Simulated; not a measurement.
# InNDy3Sr4Tl4, PBE: a self-consistent calculation at fixed positions

Program: an electronic-structure code (development build), plane waves with its own PAW datasets. The cell is a stack of two films. It was generated, and needn't be a real material.

## Input

Lengths are in Å, energies in eV and positions fractional. Keys for the starting density, mixing and convergence are left out.

```yaml
crystal:
  lattice:
    - [6.181015, 0.001977, -0.003402]
    - [-0.001398, -4.339128, 0.006762]
    - [-0.007814, -0.021963, 14.308661]
  atoms:
    - { symbol: In, position: [0.47342, 0.958213, 0.205805] }
    - { symbol: "N", position: [0.982344, 0.429918, 0.198635] }
    - { symbol: Dy, position: [0.004446, 0.944401, 0.210873] }
    - { symbol: Dy, position: [0.226031, 0.487832, 0.067861] }
    - { symbol: Dy, position: [0.729419, 0.446062, 0.073825] }
    - { symbol: Sr, position: [0.357732, 0.600468, 0.393254] }
    - { symbol: Sr, position: [0.849276, 0.618044, 0.548825] }
    - { symbol: Sr, position: [0.345446, 0.630116, 0.711582] }
    - { symbol: Sr, position: [0.84735, 0.632616, 0.876549] }
    - { symbol: Tl, position: [0.855521, 0.09301, 0.384598] }
    - { symbol: Tl, position: [0.356522, 0.088906, 0.565189] }
    - { symbol: Tl, position: [0.855041, 0.098675, 0.7051] }
    - { symbol: Tl, position: [0.349174, 0.127995, 0.881472] }
kpoints:
  mp_grid: { grid: [3, 4, 2], shift: [0.0, 0.5, 0.5] }
magnetization:
  spin_polarized: false
scf:
  occupations: { method: fermi_dirac }
  lower_state_search: "off"
hamiltonian:
  pseudopotentials: { kind: paw }
  xc: pbe
basis:
  ecutwfc: 420
```

## Result

- Free energy: -97742.5130 eV per cell, -7518.6548 eV per atom (its zero depends on the PAW datasets)
- Energy extrapolated to zero smearing: -97741.3764 eV per cell
- Valence electrons: 170
- k-points at the start of the run: 12
- Spin: not polarised

Electrons near each atom are the smooth valence density's integral over a sphere (radii in Å: In 1.40, N 1.02, Dy 1.40, Sr 1.40, Tl 1.40). The spheres may overlap, only waves up to 11 Å⁻¹ are summed, and the values aren't ionic charges.

| Atom | Electrons |
|---|---|
| In 1 | 11.56 |
| N 2 | 4.81 |
| Dy 3 | 18.28 |
| Dy 4 | 18.00 |
| Dy 5 | 18.04 |
| Sr 6 | 8.04 |
| Sr 7 | 8.10 |
| Sr 8 | 8.12 |
| Sr 9 | 8.08 |
| Tl 10 | 11.38 |
| Tl 11 | 11.40 |
| Tl 12 | 11.38 |
| Tl 13 | 11.31 |

Long-wave Fourier components of the smooth valence density, as its integral over the cell times exp(-iG·r), in electrons:

| h k l | d, Å | Re | Im |
|---|---|---|---|
| 0 0 1 | 14.309 | 17.7 | -22.3 |
| 0 0 2 | 7.154 | -5.01 | -29.6 |
| 1 0 0 | 6.181 | 11.5 | -1.81 |
| 1 0 -1 | 5.676 | -0.30 | 9.06 |
| 1 0 1 | 5.672 | 3.21 | -15.7 |
| 0 0 3 | 4.769 | -12.4 | -8.46 |
| 1 0 -2 | 4.680 | -10.9 | 1.76 |
| 1 0 2 | 4.675 | -13.0 | -6.90 |
| 0 1 0 | 4.339 | 1.30 | -5.01 |
| 0 1 1 | 4.156 | -21.2 | -6.41 |
| 0 1 -1 | 4.149 | -30.2 | -1.78 |
| 1 0 -3 | 3.778 | -11.0 | 2.74 |
| 1 0 3 | 3.774 | 5.99 | 4.60 |
| 0 1 2 | 3.715 | -35.4 | 4.61 |

This state isn't known to be the ground state.
